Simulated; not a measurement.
# Ru3Zr3Si3, a composed functional: a self-consistent calculation at fixed positions

Program: an electronic-structure code (development build), plane waves with its own PAW datasets. The cell is strained, with displaced atoms. It was generated, and needn't be a real material.

## Input

Lengths are in Å, energies in eV and positions fractional. Keys for the starting density, mixing and convergence are left out.

```yaml
crystal:
  lattice:
    - [3.362821, 5.80394, 0.019446]
    - [-3.376405, 5.811783, 0.014653]
    - [0.002633, 0.010815, 3.810718]
  atoms:
    - { symbol: Ru, position: [0.268716, 0.795273, 0.990461] }
    - { symbol: Ru, position: [0.731282, 0.017245, 0.02281] }
    - { symbol: Ru, position: [0.002894, 0.272519, 0.951942] }
    - { symbol: Zr, position: [0.640635, 0.399053, 0.541138] }
    - { symbol: Zr, position: [0.430055, 0.969314, 0.460409] }
    - { symbol: Zr, position: [0.001214, 0.570482, 0.472697] }
    - { symbol: Si, position: [0.976264, 0.005566, 0.478362] }
    - { symbol: Si, position: [0.326386, 0.383161, 0.05501] }
    - { symbol: Si, position: [0.710172, 0.641306, 0.995028] }
kpoints:
  mp_grid: { grid: [3, 3, 5], shift: [0.0, 0.0, 0.0] }
magnetization:
  spin_polarized: false
scf:
  occupations: { method: tetrahedron }
  lower_state_search: "off"
hamiltonian:
  pseudopotentials: { kind: paw }
  xc: { exchange: slater, correlation: lda }
basis:
  ecutwfc: 420
```

## Result

- Free energy: -31338.8644 eV per cell, -3482.0960 eV per atom (its zero depends on the PAW datasets)
- Valence electrons: 96
- k-points at the start of the run: 23
- Spin: not polarised

Electrons near each atom are the smooth valence density's integral over a sphere (radii in Å: Ru 1.40, Zr 1.40, Si 1.40). The spheres may overlap, only waves up to 11 Å⁻¹ are summed, and the values aren't ionic charges.

| Atom | Electrons |
|---|---|
| Ru 1 | 15.23 |
| Ru 2 | 15.27 |
| Ru 3 | 15.45 |
| Zr 4 | 10.26 |
| Zr 5 | 10.11 |
| Zr 6 | 10.30 |
| Si 7 | 3.80 |
| Si 8 | 3.58 |
| Si 9 | 4.07 |

Long-wave Fourier components of the smooth valence density, as its integral over the cell times exp(-iG·r), in electrons:

| h k l | d, Å | Re | Im |
|---|---|---|---|
| 0 1 0 | 5.835 | 7.54 | -1.42 |
| 1 0 0 | 5.823 | 6.18 | 3.78 |
| 1 1 0 | 5.808 | 3.66 | -8.37 |
| 0 0 1 | 3.811 | 13.9 | 0.40 |
| 1 -1 0 | 3.370 | -22.5 | 8.25 |
| 1 2 0 | 3.361 | -4.66 | 8.72 |
| 2 1 0 | 3.354 | -19.2 | -6.67 |
| 1 0 1 | 3.195 | 8.12 | 0.09 |
| 1 1 1 | 3.195 | 15.2 | 2.77 |
| 0 1 1 | 3.193 | 16.8 | -4.42 |
| 0 1 -1 | 3.188 | 9.41 | 2.55 |
| 1 0 -1 | 3.183 | 8.62 | -4.84 |
| 1 1 -1 | 3.178 | 4.76 | -4.95 |
| 0 2 0 | 2.917 | 3.77 | 8.89 |

This state isn't known to be the ground state.
